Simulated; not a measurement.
# K2RuCl6, r2SCAN: a self-consistent calculation at fixed positions

Program: an electronic-structure code (development build), plane waves with its own PAW datasets. The cell is a known structure type with other elements put in, at an estimated volume. It was generated, and needn't be a real material.

## Input

Lengths are in Å, energies in eV and positions fractional. Keys for the starting density, mixing and convergence are left out.

```yaml
crystal:
  lattice:
    - [0.0, 4.830724, 4.830724]
    - [4.830724, 0.0, 4.830724]
    - [4.830724, 4.830724, 0.0]
  atoms:
    - { symbol: K, position: [0.25, 0.25, 0.25] }
    - { symbol: K, position: [0.75, 0.75, 0.75] }
    - { symbol: Ru, position: [0.0, 0.0, 0.0] }
    - { symbol: Cl, position: [0.757, 0.243, 0.243] }
    - { symbol: Cl, position: [0.243, 0.757, 0.243] }
    - { symbol: Cl, position: [0.243, 0.757, 0.757] }
    - { symbol: Cl, position: [0.757, 0.243, 0.757] }
    - { symbol: Cl, position: [0.243, 0.243, 0.757] }
    - { symbol: Cl, position: [0.757, 0.757, 0.243] }
kpoints:
  mp_grid: { grid: [3, 3, 3], shift: [0.0, 0.0, 0.0] }
magnetization:
  spin_polarized: false
scf:
  occupations: { method: fermi_dirac }
  lower_state_search: "off"
hamiltonian:
  pseudopotentials: { kind: paw }
  xc: r2scan
basis:
  ecutwfc: 500
```

## Result

- Free energy: -15489.6578 eV per cell, -1721.0731 eV per atom (its zero depends on the PAW datasets)
- Energy extrapolated to zero smearing: -15489.5187 eV per cell
- Valence electrons: 76
- k-points at the start of the run: 4
- Spin: not polarised

Electrons near each atom are the smooth valence density's integral over a sphere (radii in Å: K 1.40, Ru 1.40, Cl 1.28). The spheres may overlap, only waves up to 11 Å⁻¹ are summed, and the values aren't ionic charges.

| Atom | Electrons |
|---|---|
| K 1 | 7.80 |
| K 2 | 7.80 |
| Ru 3 | 15.12 |
| Cl 4 | 6.23 |
| Cl 5 | 6.23 |
| Cl 6 | 6.23 |
| Cl 7 | 6.23 |
| Cl 8 | 6.23 |
| Cl 9 | 6.23 |

Long-wave Fourier components of the smooth valence density, as its integral over the cell times exp(-iG·r), in electrons:

| h k l | d, Å | Re | Im |
|---|---|---|---|
| 0 0 1 | 5.578 | 15.0 | 0.00 |
| 0 1 0 | 5.578 | 15.0 | 0.00 |
| 1 0 0 | 5.578 | 15.0 | 0.00 |
| 1 1 1 | 5.578 | 15.0 | 0.00 |
| 0 1 1 | 4.831 | 9.88 | 0.00 |
| 1 0 1 | 4.831 | 9.88 | 0.00 |
| 1 1 0 | 4.831 | 9.88 | 0.00 |
| 0 1 -1 | 3.416 | 13.4 | 0.00 |
| 1 0 -1 | 3.416 | 13.4 | 0.00 |
| 1 1 2 | 3.416 | 13.4 | 0.00 |
| 1 2 1 | 3.416 | 13.4 | 0.00 |
| 1 -1 0 | 3.416 | 13.4 | 0.00 |
| 2 1 1 | 3.416 | 13.4 | 0.00 |
| 0 1 2 | 2.913 | 8.96 | 0.00 |

This state isn't known to be the ground state.
